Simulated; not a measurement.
# K2Li2S2O8, a composed functional: a self-consistent calculation at fixed positions

Program: an electronic-structure code (development build), plane waves with its own PAW datasets. The cell is strained, with displaced atoms. It was generated, and needn't be a real material.

## Input

Lengths are in Å, energies in eV and positions fractional. Keys for the starting density, mixing and convergence are left out.

```yaml
crystal:
  lattice:
    - [2.839818, 4.503212, 0.032009]
    - [-2.500837, 4.3075, -0.092948]
    - [0.207709, -0.058483, 8.480659]
  atoms:
    - { symbol: K, position: [0.995893, 0.000983, 0.007659] }
    - { symbol: K, position: [0.988782, 0.008897, 0.503914] }
    - { symbol: Li, position: [0.337176, 0.33614, 0.305726] }
    - { symbol: Li, position: [0.674809, 0.662532, 0.820316] }
    - { symbol: S, position: [0.330734, 0.339943, 0.714577] }
    - { symbol: S, position: [0.68104, 0.661216, 0.212505] }
    - { symbol: O, position: [0.339877, 0.334324, 0.536827] }
    - { symbol: O, position: [0.668113, 0.660237, 0.036008] }
    - { symbol: O, position: [0.354084, 0.061237, 0.763227] }
    - { symbol: O, position: [0.931139, 0.419421, 0.259921] }
    - { symbol: O, position: [0.586998, 0.351016, 0.762544] }
    - { symbol: O, position: [0.643775, 0.930278, 0.248337] }
    - { symbol: O, position: [0.070864, 0.5682, 0.758387] }
    - { symbol: O, position: [0.424557, 0.640925, 0.251432] }
kpoints:
  mp_grid: { grid: [4, 4, 2], shift: [0.0, 0.0, 0.0] }
magnetization:
  spin_polarized: false
scf:
  occupations: { method: fermi_dirac, width: 0.0249 }
  lower_state_search: "off"
hamiltonian:
  pseudopotentials: { kind: paw }
  xc: { exchange: r2scan, correlation: pbe }
basis:
  ecutwfc: 500
```

## Result

- Free energy: -9861.1395 eV per cell, -704.3671 eV per atom (its zero depends on the PAW datasets)
- Energy extrapolated to zero smearing: -9861.1395 eV per cell
- Valence electrons: 84
- k-points at the start of the run: 20
- Spin: not polarised

Electrons near each atom are the smooth valence density's integral over a sphere (radii in Å: K 1.40, Li 1.40, S 1.32, O 0.95). The spheres may overlap, only waves up to 11 Å⁻¹ are summed, and the values aren't ionic charges.

| Atom | Electrons |
|---|---|
| K 1 | 7.82 |
| K 2 | 7.81 |
| Li 3 | 3.57 |
| Li 4 | 3.78 |
| S 5 | 11.23 |
| S 6 | 11.86 |
| O 7 | 5.99 |
| O 8 | 6.03 |
| O 9 | 6.12 |
| O 10 | 6.13 |
| O 11 | 6.06 |
| O 12 | 6.35 |
| O 13 | 6.20 |
| O 14 | 6.08 |

Long-wave Fourier components of the smooth valence density, as the integral over the cell of the density times exp(-iG·r), in electrons:

| h k l | d, Å | Re | Im |
|---|---|---|---|
| 0 0 1 | 8.473 | 1.22 | -0.24 |
| 1 0 0 | 4.715 | -4.24 | 1.24 |
| 0 1 0 | 4.409 | -4.97 | -0.76 |
| 1 1 0 | 4.396 | -3.83 | -0.21 |
| 0 0 2 | 4.236 | -18.4 | -2.64 |
| 1 0 1 | 4.181 | 11.8 | 11.2 |
| 1 0 -1 | 4.061 | -12.4 | 11.1 |
| 0 1 -1 | 3.991 | -11.8 | 11.5 |
| 1 1 -1 | 3.928 | 10.9 | -11.2 |
| 1 1 1 | 3.876 | -11.6 | -11.3 |
| 0 1 1 | 3.836 | 11.5 | 11.4 |
| 1 0 2 | 3.206 | 15.3 | 1.43 |
| 0 1 -2 | 3.132 | 14.4 | -0.29 |
| 1 0 -2 | 3.099 | 14.4 | -0.29 |

This state isn't known to be the ground state.
